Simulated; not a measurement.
# O2Sb4Ba4Mn4, PBE +U: a self-consistent calculation at fixed positions

Program: an electronic-structure code (development build), plane waves with its own PAW datasets. The cell is strained, with displaced atoms. It was generated, and needn't be a real material.

## Input

Lengths are in Å, energies in eV and positions fractional. Keys for the starting density, mixing and convergence are left out.

```yaml
crystal:
  lattice:
    - [4.717269, -0.008163, 0.009441]
    - [-2.365704, 4.086326, -0.002302]
    - [0.04017, 0.011883, 19.991261]
  atoms:
    - { symbol: O, position: [0.333579, 0.662486, 0.749236], spin: 0.0 }
    - { symbol: O, position: [0.68095, 0.330573, 0.25172], spin: 0.0 }
    - { symbol: Sb, position: [0.311776, 0.647197, 0.385236], spin: 0.0 }
    - { symbol: Sb, position: [0.68934, 0.340959, 0.889256], spin: 0.0 }
    - { symbol: Sb, position: [0.317493, 0.653106, 0.114077], spin: 0.0 }
    - { symbol: Sb, position: [0.681513, 0.347102, 0.61189], spin: 0.0 }
    - { symbol: Ba, position: [0.988153, 0.01363, 0.249544], spin: 0.0 }
    - { symbol: Ba, position: [0.001857, 0.994397, 0.75197], spin: 0.0 }
    - { symbol: Ba, position: [0.987402, 0.993399, 0.001769], spin: 0.0 }
    - { symbol: Ba, position: [0.998322, 0.02059, 0.503255], spin: 0.0 }
    - { symbol: Mn, position: [0.349224, 0.699912, 0.649102], spin: 4.5 }
    - { symbol: Mn, position: [0.674008, 0.341077, 0.154978], spin: 4.5 }
    - { symbol: Mn, position: [0.308158, 0.648288, 0.844426], spin: -4.5 }
    - { symbol: Mn, position: [0.680656, 0.345935, 0.348071], spin: -4.5 }
kpoints:
  mp_grid: { grid: [5, 5, 1], shift: [0.5, 0.5, 0.0] }
magnetization:
  spin_polarized: true
scf:
  occupations: { method: fermi_dirac }
hamiltonian:
  pseudopotentials: { kind: paw }
  xc: pbe
  hubbard:
    projectors: all-electron-ortho-atomic
    sites: [{ species: Mn, l: d, u_eff: 4.6 }]
basis:
  ecutwfc: 420
```

## Result

- Free energy: -66470.6966 eV per cell, -4747.9069 eV per atom (its zero depends on the PAW datasets)
- Energy extrapolated to zero smearing: -66470.6942 eV per cell
- Valence electrons: 172
- k-points at the start of the run: 13
- Spin: collinear
- Total spin moment of the cell: about 0.0 μB

Electrons near each atom are the smooth valence density's integral over a sphere (radii in Å: O 0.95, Sb 1.40, Ba 1.40, Mn 1.40). The spheres may overlap, only waves up to 11 Å⁻¹ are summed, and the values aren't ionic charges. The spin moments are the program's own, from other spheres that don't overlap.

| Atom | Electrons | Spin moment, μB |
|---|---|---|
| O 1 | 5.72 | -0.01 |
| O 2 | 5.73 | 0.00 |
| Sb 3 | 13.26 | 0.03 |
| Sb 4 | 13.25 | 0.03 |
| Sb 5 | 13.26 | -0.03 |
| Sb 6 | 13.27 | -0.03 |
| Ba 7 | 7.42 | 0.00 |
| Ba 8 | 7.41 | -0.01 |
| Ba 9 | 7.36 | 0.00 |
| Ba 10 | 7.36 | 0.00 |
| Mn 11 | 14.06 | 3.90 |
| Mn 12 | 14.16 | 3.80 |
| Mn 13 | 14.21 | -3.75 |
| Mn 14 | 14.18 | -3.78 |

Long-wave Fourier components of the smooth valence density, as its integral over the cell times exp(-iG·r), in electrons:

| h k l | d, Å | Re | Im |
|---|---|---|---|
| 0 0 1 | 19.991 | -0.56 | -0.48 |
| 0 0 2 | 9.996 | -22.9 | -0.51 |
| 0 0 3 | 6.664 | -0.33 | 1.57 |
| 0 0 4 | 4.998 | -48.8 | -1.92 |
| 1 -1 0 | 4.091 | -33.4 | 1.45 |
| 0 1 0 | 4.082 | -33.6 | -0.26 |
| 1 0 0 | 4.078 | -22.9 | 1.61 |
| 1 -1 1 | 4.010 | -15.9 | -0.76 |
| 1 -1 -1 | 4.005 | 16.5 | 0.62 |
| 0 1 1 | 4.001 | -20.1 | 2.04 |
| 1 0 1 | 3.999 | 19.5 | -0.89 |
| 0 1 -1 | 3.999 | 18.4 | -2.86 |
| 0 0 5 | 3.998 | 3.28 | 2.21 |
| 1 0 -1 | 3.993 | -16.0 | 0.58 |

This state isn't known to be the ground state.
